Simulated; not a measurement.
# MnCa7O8, r2SCAN: a self-consistent calculation at fixed positions

Program: an electronic-structure code (development build), plane waves with its own PAW datasets. The cell is a crystal's, with a point defect. It was generated, and needn't be a real material.

## Input

Lengths are in Å, energies in eV and positions fractional. Keys for the starting density, mixing and convergence are left out.

```yaml
crystal:
  lattice:
    - [0.0, 4.769625, 4.769625]
    - [4.769625, 0.0, 4.769625]
    - [4.769625, 4.769625, 0.0]
  atoms:
    - { symbol: Mn, position: [0.0, 0.0, 0.0], spin: 4.0 }
    - { symbol: Ca, position: [0.0, 0.0, 0.5] }
    - { symbol: Ca, position: [0.0, 0.5, 0.0] }
    - { symbol: Ca, position: [0.0, 0.5, 0.5] }
    - { symbol: Ca, position: [0.5, 0.0, 0.0] }
    - { symbol: Ca, position: [0.5, 0.0, 0.5] }
    - { symbol: Ca, position: [0.5, 0.5, 0.0] }
    - { symbol: Ca, position: [0.5, 0.5, 0.5] }
    - { symbol: O, position: [0.25, 0.25, 0.25] }
    - { symbol: O, position: [0.25, 0.25, 0.75] }
    - { symbol: O, position: [0.25, 0.75, 0.25] }
    - { symbol: O, position: [0.25, 0.75, 0.75] }
    - { symbol: O, position: [0.75, 0.25, 0.25] }
    - { symbol: O, position: [0.75, 0.25, 0.75] }
    - { symbol: O, position: [0.75, 0.75, 0.25] }
    - { symbol: O, position: [0.75, 0.75, 0.75] }
kpoints:
  mp_grid: { grid: [3, 3, 3], shift: [0.0, 0.0, 0.0] }
magnetization:
  spin_polarized: true
scf:
  occupations: { method: fermi_dirac, width: 0.0227 }
hamiltonian:
  pseudopotentials: { kind: paw }
  xc: r2scan
basis:
  ecutwfc: 500
total_charge: 1
```

## Result

- Free energy: -21240.2684 eV per cell, -1327.5168 eV per atom (its zero depends on the PAW datasets)
- Energy extrapolated to zero smearing: -21240.2665 eV per cell
- Valence electrons: 132
- k-points at the start of the run: 4
- Spin: collinear
- Total spin moment of the cell: about 4.0 μB

Electrons near each atom are the smooth valence density's integral over a sphere (radii in Å: Mn 1.40, Ca 1.40, O 0.95). The spheres may overlap, only waves up to 11 Å⁻¹ are summed, and the values aren't ionic charges. The spin moments are the program's own, from other spheres that don't overlap.

| Atom | Electrons | Spin moment, μB |
|---|---|---|
| Mn 1 | 13.61 | 4.05 |
| Ca 2 | 8.63 | 0.00 |
| Ca 3 | 8.63 | 0.00 |
| Ca 4 | 8.63 | 0.00 |
| Ca 5 | 8.63 | 0.00 |
| Ca 6 | 8.63 | 0.00 |
| Ca 7 | 8.63 | 0.00 |
| Ca 8 | 8.60 | 0.00 |
| O 9 | 5.70 | 0.00 |
| O 10 | 5.65 | -0.07 |
| O 11 | 5.65 | -0.07 |
| O 12 | 5.65 | -0.07 |
| O 13 | 5.65 | -0.07 |
| O 14 | 5.65 | -0.07 |
| O 15 | 5.65 | -0.07 |
| O 16 | 5.70 | 0.00 |

Long-wave Fourier components of the smooth valence density, as its integral over the cell times exp(-iG·r), in electrons:

| h k l | d, Å | Re | Im |
|---|---|---|---|
| 0 1 0 | 5.508 | 4.96 | 0.00 |
| 1 0 0 | 5.508 | 4.96 | 0.00 |
| 1 1 1 | 5.508 | 4.96 | 0.00 |
| 0 0 1 | 5.508 | 4.96 | 0.00 |
| 0 1 1 | 4.770 | 4.66 | 0.00 |
| 1 0 1 | 4.770 | 4.66 | 0.00 |
| 1 1 0 | 4.770 | 4.66 | 0.00 |
| 1 -1 0 | 3.373 | 4.71 | 0.00 |
| 0 1 -1 | 3.373 | 4.71 | 0.00 |
| 1 0 -1 | 3.373 | 4.71 | 0.00 |
| 1 2 1 | 3.373 | 4.71 | 0.00 |
| 2 1 1 | 3.373 | 4.71 | 0.00 |
| 1 1 2 | 3.373 | 4.71 | 0.00 |
| 0 2 1 | 2.876 | 4.51 | 0.00 |

This state isn't known to be the ground state.
